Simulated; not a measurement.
# CaTiO3, PBE: a self-consistent calculation at fixed positions

Program: an electronic-structure code (development build), plane waves with its own PAW datasets. The cell is a slab in vacuum. It was generated, and needn't be a real material.

## Input

Lengths are in Å, energies in eV and positions fractional. Keys for the starting density, mixing and convergence are left out.

```yaml
crystal:
  lattice:
    - [3.731835, 0.0, 0.0]
    - [-0.014331, 3.677468, 0.0]
    - [0.0, 0.0, 18.8767655]
  atoms:
    - { symbol: Ca, position: [0.009559, 0.471639, 0.45028901] }
    - { symbol: Ti, position: [0.488731, 0.979709, 0.54971099] }
    - { symbol: O, position: [0.991874, 0.974562, 0.54933715] }
    - { symbol: O, position: [0.528101, 0.483567, 0.54350171] }
    - { symbol: O, position: [0.506868, 0.993323, 0.45076665] }
kpoints:
  mp_grid: { grid: [5, 5, 1], shift: [0.5, 0.5, 0.0] }
magnetization:
  spin_polarized: false
scf:
  occupations: { method: fermi_dirac, width: 0.117 }
  lower_state_search: "off"
hamiltonian:
  pseudopotentials: { kind: paw }
  xc: pbe
efield:
  axis: 3
  dipole_correction: true
  amplitude: -0.025
basis:
  ecutwfc: 420
```

## Result

- Free energy: -6024.6449 eV per cell, -1204.9290 eV per atom (its zero depends on the PAW datasets)
- Energy extrapolated to zero smearing: -6024.6437 eV per cell
- Valence electrons: 40
- k-points at the start of the run: 13
- Spin: not polarised

Electrons near each atom are the smooth valence density's integral over a sphere (radii in Å: Ca 1.40, Ti 1.40, O 0.95). The spheres may overlap, only waves up to 11 Å⁻¹ are summed, and the values aren't ionic charges.

| Atom | Electrons |
|---|---|
| Ca 1 | 8.40 |
| Ti 2 | 12.58 |
| O 3 | 5.78 |
| O 4 | 5.80 |
| O 5 | 5.65 |

Long-wave Fourier components of the smooth valence density, as its integral over the cell times exp(-iG·r), in electrons:

| h k l | d, Å | Re | Im |
|---|---|---|---|
| 0 0 1 | 18.877 | -37.7 | 2.28 |
| 0 0 2 | 9.438 | 31.3 | -4.28 |
| 0 0 3 | 6.292 | -22.0 | 5.76 |
| 0 0 4 | 4.719 | 11.5 | -6.58 |
| 0 0 5 | 3.775 | -1.41 | 6.71 |
| 1 0 0 | 3.732 | -6.73 | 0.39 |
| 0 1 0 | 3.678 | 6.76 | 0.38 |
| 1 0 1 | 3.661 | 6.21 | -2.96 |
| 1 0 -1 | 3.661 | 6.60 | 2.21 |
| 0 1 1 | 3.610 | -7.03 | 2.54 |
| 0 1 -1 | 3.610 | -5.64 | -3.25 |
| 1 0 2 | 3.470 | -5.14 | 5.17 |
| 1 0 -2 | 3.470 | -5.86 | -4.50 |
| 0 1 2 | 3.427 | 6.41 | -5.07 |

This state isn't known to be the ground state.
